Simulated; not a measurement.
# BaF8B2, PBE with spin-orbit coupling: a self-consistent calculation at fixed positions

Program: an electronic-structure code (development build), plane waves with its own PAW datasets. The cell is strained, with displaced atoms. It was generated, and needn't be a real material.

## Input

Lengths are in Å, energies in eV and positions fractional. Keys for the starting density, mixing and convergence are left out.

```yaml
crystal:
  lattice:
    - [-0.007979, 5.142949, -0.006926]
    - [6.421322, -2.581432, 0.000784]
    - [1.820388, 0.003285, -4.528589]
  atoms:
    - { symbol: Ba, position: [0.007806, 0.99677, 0.991947] }
    - { symbol: F, position: [0.605947, 0.190574, 0.107126] }
    - { symbol: F, position: [0.40727, 0.800867, 0.940708] }
    - { symbol: F, position: [0.743899, 0.526852, 0.168512] }
    - { symbol: F, position: [0.246697, 0.469042, 0.855575] }
    - { symbol: F, position: [0.389299, 0.229137, 0.45961] }
    - { symbol: F, position: [0.170559, 0.765892, 0.552422] }
    - { symbol: F, position: [0.611823, 0.776656, 0.517177] }
    - { symbol: F, position: [0.849864, 0.234077, 0.479077] }
    - { symbol: B, position: [0.667644, 0.295074, 0.2767] }
    - { symbol: B, position: [0.366236, 0.686604, 0.706609] }
kpoints:
  mp_grid: { grid: [4, 3, 4], shift: [0.0, 0.0, 0.0] }
magnetization:
  noncollinear: true
  spin_orbit: true
scf:
  occupations: { method: fermi_dirac, width: 0.0197 }
hamiltonian:
  pseudopotentials: { kind: paw_fr }
  xc: pbe
basis:
  ecutwfc: 420
```

## Result

- Free energy: -12745.3649 eV per cell, -1158.6695 eV per atom (its zero depends on the PAW datasets)
- Energy extrapolated to zero smearing: -12745.3649 eV per cell
- Valence electrons: 72
- k-points at the start of the run: 26
- Spin: spinor wavefunctions, with every site's spin moment under 0.01 μB

Electrons near each atom are the smooth valence density's integral over a sphere (radii in Å: Ba 1.40, F 0.96, B 1.15). The spheres may overlap, only waves up to 11 Å⁻¹ are summed, and the values aren't ionic charges.

| Atom | Electrons |
|---|---|
| Ba 1 | 7.25 |
| F 2 | 6.95 |
| F 3 | 6.75 |
| F 4 | 6.84 |
| F 5 | 6.89 |
| F 6 | 6.79 |
| F 7 | 6.83 |
| F 8 | 6.86 |
| F 9 | 6.82 |
| B 10 | 6.48 |
| B 11 | 6.08 |

Long-wave Fourier components of the smooth valence density, as its integral over the cell times exp(-iG·r), in electrons:

| h k l | d, Å | Re | Im |
|---|---|---|---|
| 0 1 0 | 5.953 | 0.32 | 0.01 |
| 1 -1 0 | 4.728 | -7.59 | 1.37 |
| 1 0 0 | 4.715 | -9.64 | -0.12 |
| 0 0 1 | 4.528 | -1.96 | -1.62 |
| 0 1 1 | 4.504 | -12.6 | 1.05 |
| 1 0 1 | 3.542 | 15.6 | 1.53 |
| 1 -1 -1 | 3.538 | 15.7 | 0.13 |
| 1 -2 0 | 3.148 | 7.16 | -0.16 |
| 1 1 0 | 3.136 | 8.60 | -0.81 |
| 0 1 -1 | 3.091 | 8.28 | 0.87 |
| 0 2 1 | 3.068 | 16.7 | 0.94 |
| 1 -1 1 | 3.055 | -13.9 | 0.69 |
| 1 0 -1 | 3.045 | -16.3 | -3.26 |
| 1 -2 -1 | 3.038 | -0.91 | -0.15 |

This state isn't known to be the ground state.
